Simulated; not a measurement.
# Cd2Au2Se4Cs2, a composed functional: a self-consistent calculation at fixed positions

Program: an electronic-structure code (development build), plane waves with its own PAW datasets. The cell is a known structure type with other elements put in, then strained and with its atoms displaced. It was generated, and needn't be a real material.

## Input

Lengths are in Å, energies in eV and positions fractional. Keys for the starting density, mixing and convergence are left out.

```yaml
crystal:
  lattice:
    - [6.60706, -0.09852, 0.006597]
    - [3.408697, -7.162507, -0.042835]
    - [-0.006049, -0.039631, -6.075959]
  atoms:
    - { symbol: Cd, position: [0.73021, 0.01925, 0.507615] }
    - { symbol: Cd, position: [0.252083, 0.97787, 0.515385] }
    - { symbol: Au, position: [0.523885, 0.970358, 0.995934] }
    - { symbol: Au, position: [0.018079, 0.011092, 0.995037] }
    - { symbol: Se, position: [0.630644, 0.776848, 0.706092] }
    - { symbol: Se, position: [0.896002, 0.228741, 0.693352] }
    - { symbol: Se, position: [0.386753, 0.232989, 0.281282] }
    - { symbol: Se, position: [0.100219, 0.780035, 0.273229] }
    - { symbol: Cs, position: [0.244665, 0.495784, 0.778595] }
    - { symbol: Cs, position: [0.743648, 0.479198, 0.254233] }
kpoints:
  mp_grid: { grid: [3, 3, 3], shift: [0.0, 0.0, 0.0] }
magnetization:
  spin_polarized: false
scf:
  occupations: { method: fermi_dirac }
  lower_state_search: "off"
hamiltonian:
  pseudopotentials: { kind: paw }
  xc: { exchange: b88, correlation: lda }
basis:
  ecutwfc: 420
```

## Result

- Free energy: -76817.6306 eV per cell, -7681.7631 eV per atom (its zero depends on the PAW datasets)
- Energy extrapolated to zero smearing: -76817.6306 eV per cell
- Valence electrons: 160
- k-points at the start of the run: 14
- Spin: not polarised

Electrons near each atom are the smooth valence density's integral over a sphere (radii in Å: Cd 1.40, Au 1.40, Se 1.40, Cs 1.40). The spheres may overlap, only waves up to 11 Å⁻¹ are summed, and the values aren't ionic charges.

| Atom | Electrons |
|---|---|
| Cd 1 | 18.86 |
| Cd 2 | 18.81 |
| Au 3 | 18.00 |
| Au 4 | 17.99 |
| Se 5 | 15.40 |
| Se 6 | 15.28 |
| Se 7 | 15.14 |
| Se 8 | 15.22 |
| Cs 9 | 6.72 |
| Cs 10 | 6.74 |

Long-wave Fourier components of the smooth valence density, as its integral over the cell times exp(-iG·r), in electrons:

| h k l | d, Å | Re | Im |
|---|---|---|---|
| 0 1 0 | 7.110 | 65.4 | 0.92 |
| 0 0 1 | 6.076 | -15.0 | 2.31 |
| 1 1 0 | 6.059 | 0.79 | -1.78 |
| 1 0 0 | 5.923 | -0.05 | 1.85 |
| 0 1 1 | 4.649 | -6.14 | 6.47 |
| 0 1 -1 | 4.590 | -4.06 | -0.01 |
| 1 1 1 | 4.298 | 22.3 | -3.07 |
| 1 1 -1 | 4.283 | -26.3 | 2.56 |
| 1 0 -1 | 4.257 | 23.5 | -3.79 |
| 1 0 1 | 4.226 | -20.5 | -2.23 |
| 1 2 0 | 3.906 | 3.12 | -7.23 |
| 1 -1 0 | 3.798 | -2.57 | 2.91 |
| 0 2 0 | 3.555 | 16.1 | 7.48 |
| 2 1 0 | 3.302 | 49.2 | -10.8 |

This state isn't known to be the ground state.
